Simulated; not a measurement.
# NaCl, HSE06: a self-consistent calculation at fixed positions

Program: an electronic-structure code (development build), plane waves with its own PAW datasets. The cell is a known structure type with other elements put in, then strained and with its atoms displaced. It was generated, and needn't be a real material.

## Input

Lengths are in Å, energies in eV and positions fractional. Keys for the starting density, mixing and convergence are left out.

```yaml
crystal:
  lattice:
    - [-0.097942, 2.939956, 2.945409]
    - [2.981302, -0.074421, 2.921888]
    - [3.004162, 2.939295, -0.097281]
  atoms:
    - { symbol: Na, position: [0.004199, 0.007923, 0.028021] }
    - { symbol: Cl, position: [0.528462, 0.466672, 0.45351] }
kpoints:
  mp_grid: { grid: [3, 3, 3], shift: [0, 0, 0] }
magnetization:
  spin_polarized: false
scf:
  occupations: { method: cold, width: 0.2086 }
hamiltonian:
  pseudopotentials: { kind: paw }
  xc: hse06
basis:
  ecutwfc: 420
```

## Result

The hybrid ran on the mesh above. Its free energy and density were then corrected to a 5×5×5 mesh, by adding the change that a PBE run showed between the two meshes.

- Free energy: -2570.3730 eV per cell, -1285.1865 eV per atom (its zero depends on the PAW datasets)
- Valence electrons: 16
- k-points at the start of the run: 14
- Spin: not polarised

Electrons near each atom are the smooth valence density's integral over a sphere (radii in Å: Na 1.40, Cl 1.28). The spheres may overlap, only waves up to 11 Å⁻¹ are summed, and the values aren't ionic charges.

| Atom | Electrons |
|---|---|
| Na 1 | 8.17 |
| Cl 2 | 6.23 |

Long-wave Fourier components of the smooth valence density, as its integral over the cell times exp(-iG·r), in electrons:

| h k l | d, Å | Re | Im |
|---|---|---|---|
| 0 0 1 | 3.509 | 2.76 | -2.51 |
| 1 0 0 | 3.509 | 2.75 | 0.60 |
| 0 1 0 | 3.474 | 2.80 | -1.25 |
| 1 1 1 | 3.360 | 2.80 | -3.07 |
| 0 1 1 | 3.039 | 9.69 | 0.24 |
| 1 1 0 | 2.980 | 10.1 | -0.40 |
| 1 0 1 | 2.975 | 9.98 | -0.94 |
| 1 0 -1 | 2.172 | 7.18 | 0.04 |
| 1 -1 0 | 2.154 | 7.23 | -0.52 |
| 0 1 -1 | 2.133 | 7.22 | 0.57 |
| 1 1 2 | 2.099 | 6.34 | -1.39 |
| 1 2 1 | 2.086 | 6.61 | -0.85 |
| 2 1 1 | 2.079 | 6.82 | -1.29 |
| 1 -1 -1 | 1.855 | 4.18 | 1.60 |

This state isn't known to be the ground state.
